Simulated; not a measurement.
# N2Ag2O2C, a composed functional: a self-consistent calculation at fixed positions

Program: an electronic-structure code (development build), plane waves with its own PAW datasets. The cell is a crystal's, with a point defect. It was generated, and needn't be a real material.

## Input

Lengths are in Å, energies in eV and positions fractional. Keys for the starting density, mixing and convergence are left out.

```yaml
crystal:
  lattice:
    - [5.61451, 0.118785, -0.129141]
    - [0.138297, 6.51797, 0.025331]
    - [-0.080604, 0.01358, 3.497141]
  atoms:
    - { symbol: "N", position: [0.786005, 0.242359, 0.217156] }
    - { symbol: "N", position: [0.212494, 0.739522, 0.78633] }
    - { symbol: Ag, position: [0.002279, 0.005536, 0.013131] }
    - { symbol: Ag, position: [0.001334, 0.501874, 0.004187] }
    - { symbol: O, position: [0.373193, 0.248052, 0.459552] }
    - { symbol: O, position: [0.617824, 0.743514, 0.557488] }
    - { symbol: C, position: [0.576349, 0.25056, 0.336349] }
kpoints:
  mp_grid: { grid: [3, 3, 5], shift: [0.0, 0.0, 0.0] }
magnetization:
  spin_polarized: false
scf:
  occupations: { method: fermi_dirac }
  lower_state_search: "off"
hamiltonian:
  pseudopotentials: { kind: paw }
  xc: { exchange: pbe, correlation: pbe }
basis:
  ecutwfc: 420
```

## Result

- Free energy: -17323.1738 eV per cell, -2474.7391 eV per atom (its zero depends on the PAW datasets)
- Energy extrapolated to zero smearing: -17323.0645 eV per cell
- Valence electrons: 64
- k-points at the start of the run: 23
- Spin: not polarised

Electrons near each atom are the smooth valence density's integral over a sphere (radii in Å: N 1.02, Ag 1.40, O 0.95, C 1.06). The spheres may overlap, only waves up to 11 Å⁻¹ are summed, and the values aren't ionic charges.

| Atom | Electrons |
|---|---|
| N 1 | 5.22 |
| N 2 | 4.26 |
| Ag 3 | 17.91 |
| Ag 4 | 17.83 |
| O 5 | 5.86 |
| O 6 | 5.14 |
| C 7 | 5.09 |

Long-wave Fourier components of the smooth valence density, as its integral over the cell times exp(-iG·r), in electrons:

| h k l | d, Å | Re | Im |
|---|---|---|---|
| 0 1 0 | 6.513 | -0.25 | -3.73 |
| 1 0 0 | 5.606 | 24.3 | 0.99 |
| 1 1 0 | 4.341 | 2.21 | 2.08 |
| 1 -1 0 | 4.162 | -1.94 | -1.67 |
| 0 0 1 | 3.494 | 18.9 | -3.22 |
| 0 2 0 | 3.257 | 8.17 | -2.50 |
| 0 1 1 | 3.091 | -11.1 | -0.11 |
| 0 1 -1 | 3.067 | 11.1 | 2.22 |
| 1 0 -1 | 3.029 | 27.2 | -0.32 |
| 1 0 1 | 2.906 | 36.7 | -0.62 |
| 1 2 0 | 2.870 | 30.7 | -2.18 |
| 2 0 0 | 2.803 | 19.7 | -2.03 |
| 1 -2 0 | 2.765 | 29.7 | -0.19 |
| 1 1 -1 | 2.763 | 4.36 | 0.92 |

This state isn't known to be the ground state.
